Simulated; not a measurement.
# Tl3Se3As, a composed functional: a self-consistent calculation at fixed positions

Program: an electronic-structure code (development build), plane waves with its own PAW datasets. The cell is strained, with displaced atoms. It was generated, and needn't be a real material.

## Input

Lengths are in Å, energies in eV and positions fractional. Keys for the starting density, mixing and convergence are left out.

```yaml
crystal:
  lattice:
    - [4.928064, 2.942715, 2.316189]
    - [-4.938502, 2.860465, 2.437077]
    - [-0.07645, -5.807788, 2.382173]
  atoms:
    - { symbol: Tl, position: [0.178273, 0.227122, 0.605395] }
    - { symbol: Tl, position: [0.589415, 0.23094, 0.192562] }
    - { symbol: Tl, position: [0.224188, 0.624314, 0.22665] }
    - { symbol: Se, position: [0.711416, 0.688422, 0.057885] }
    - { symbol: Se, position: [0.022014, 0.642799, 0.663811] }
    - { symbol: Se, position: [0.681212, 0.053432, 0.656547] }
    - { symbol: As, position: [0.808279, 0.803672, 0.788628] }
kpoints:
  mp_grid: { grid: [2, 2, 2], shift: [0, 0, 0] }
magnetization:
  spin_polarized: false
scf:
  occupations: { method: cold, width: 0.2782 }
hamiltonian:
  pseudopotentials: { kind: paw }
  xc:
    exchange: pbe
    correlation: pbe
    exx: [{ coeff: 0.294, omega: 1.096 }, { coeff: 0.094 }]
basis:
  ecutwfc: 420
```

## Result

The hybrid ran on the mesh above. Its free energy and density were then corrected to a 4×3×3 mesh, by adding the change that a PBE run showed between the two meshes.

- Free energy: -55607.4547 eV per cell, -7943.9221 eV per atom (its zero depends on the PAW datasets)
- Valence electrons: 102
- k-points at the start of the run: 8
- Spin: not polarised

Electrons near each atom are the smooth valence density's integral over a sphere (radii in Å: Tl 1.40, Se 1.40, As 1.40). The spheres may overlap, only waves up to 11 Å⁻¹ are summed, and the values aren't ionic charges.

| Atom | Electrons |
|---|---|
| Tl 1 | 11.17 |
| Tl 2 | 11.16 |
| Tl 3 | 11.17 |
| Se 4 | 15.10 |
| Se 5 | 15.29 |
| Se 6 | 15.13 |
| As 7 | 14.84 |

Long-wave Fourier components of the smooth valence density, as the integral over the cell of the density times exp(-iG·r), in electrons:

| h k l | d, Å | Re | Im |
|---|---|---|---|
| 0 1 0 | 5.527 | -1.14 | 18.3 |
| 0 0 1 | 5.521 | -1.73 | 17.7 |
| 1 0 0 | 5.444 | 6.72 | 22.4 |
| 1 0 -1 | 5.040 | 2.68 | -4.52 |
| 0 1 -1 | 4.968 | 0.33 | 0.90 |
| 1 -1 0 | 4.932 | 1.84 | -0.78 |
| 1 -1 -1 | 3.733 | 17.4 | -14.3 |
| 1 1 -1 | 3.715 | 12.1 | 13.7 |
| 1 -1 1 | 3.626 | 11.0 | 2.45 |
| 0 1 1 | 3.323 | -14.5 | 26.9 |
| 1 1 0 | 3.300 | -23.0 | 30.2 |
| 1 0 1 | 3.267 | -21.8 | 30.6 |
| 1 0 -2 | 3.007 | -9.19 | 0.15 |
| 2 0 -1 | 2.969 | -5.18 | 4.26 |

This state isn't known to be the ground state.
